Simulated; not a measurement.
# Cl6Nb2, a composed functional: a self-consistent calculation at fixed positions

Program: an electronic-structure code (development build), plane waves with its own PAW datasets. The cell is a known structure type with other elements put in, then strained and with its atoms displaced. It was generated, and needn't be a real material.

## Input

Lengths are in Å, energies in eV and positions fractional. Keys for the starting density, mixing and convergence are left out.

```yaml
crystal:
  lattice:
    - [6.408036, 0.067037, 0.098591]
    - [-3.145962, 5.25886, 0.150899]
    - [0.091515, 0.214574, 5.733437]
  atoms:
    - { symbol: Cl, position: [0.276658, 0.994648, 0.239275] }
    - { symbol: Cl, position: [0.324955, 0.348967, 0.749523] }
    - { symbol: Cl, position: [0.006011, 0.323188, 0.237779] }
    - { symbol: Cl, position: [0.705187, 0.008939, 0.753339] }
    - { symbol: Cl, position: [0.67711, 0.706738, 0.236462] }
    - { symbol: Cl, position: [0.993665, 0.685166, 0.752035] }
    - { symbol: Nb, position: [0.011375, 0.006057, 0.989009] }
    - { symbol: Nb, position: [0.988211, 0.963011, 0.503121] }
kpoints:
  mp_grid: { grid: [2, 2, 2], shift: [0, 0, 0] }
magnetization:
  spin_polarized: false
scf:
  occupations: { method: fermi_dirac }
hamiltonian:
  pseudopotentials: { kind: paw }
  xc: { exchange: pbesol, correlation: pbesol, exx: { coeff: 0.088 } }
basis:
  ecutwfc: 420
```

## Result

The hybrid ran on the mesh above. Its free energy and density were then corrected to a 3×4×3 mesh, by adding the change that a PBEsol run showed between the two meshes.

- Free energy: -15389.6744 eV per cell, -1923.7093 eV per atom (its zero depends on the PAW datasets)
- Valence electrons: 68
- k-points at the start of the run: 8
- Spin: not polarised

Electrons near each atom are the smooth valence density's integral over a sphere (radii in Å: Cl 1.28, Nb 1.40). The spheres may overlap, only waves up to 11 Å⁻¹ are summed, and the values aren't ionic charges.

| Atom | Electrons |
|---|---|
| Cl 1 | 6.43 |
| Cl 2 | 6.25 |
| Cl 3 | 6.25 |
| Cl 4 | 6.32 |
| Cl 5 | 6.31 |
| Cl 6 | 6.43 |
| Nb 7 | 11.69 |
| Nb 8 | 11.68 |

Long-wave Fourier components of the smooth valence density, as the integral over the cell of the density times exp(-iG·r), in electrons:

| h k l | d, Å | Re | Im |
|---|---|---|---|
| 0 0 1 | 5.719 | 1.48 | 0.97 |
| 1 0 0 | 5.525 | 24.4 | -0.05 |
| 1 -1 0 | 5.429 | 24.2 | -0.28 |
| 0 1 0 | 5.280 | 21.7 | 2.69 |
| 1 0 1 | 4.109 | -0.91 | -1.01 |
| 0 1 1 | 4.033 | 0.60 | -2.67 |
| 1 -1 -1 | 3.963 | 0.40 | 0.74 |
| 1 -1 1 | 3.913 | 0.05 | 1.66 |
| 1 0 -1 | 3.850 | 1.15 | -1.21 |
| 0 1 -1 | 3.743 | 0.06 | -1.67 |
| 2 -1 0 | 3.202 | 1.82 | -2.90 |
| 1 1 0 | 3.111 | 4.84 | 2.31 |
| 1 -2 0 | 3.060 | 3.61 | -4.11 |
| 0 0 2 | 2.860 | -6.91 | -0.69 |

This state isn't known to be the ground state.
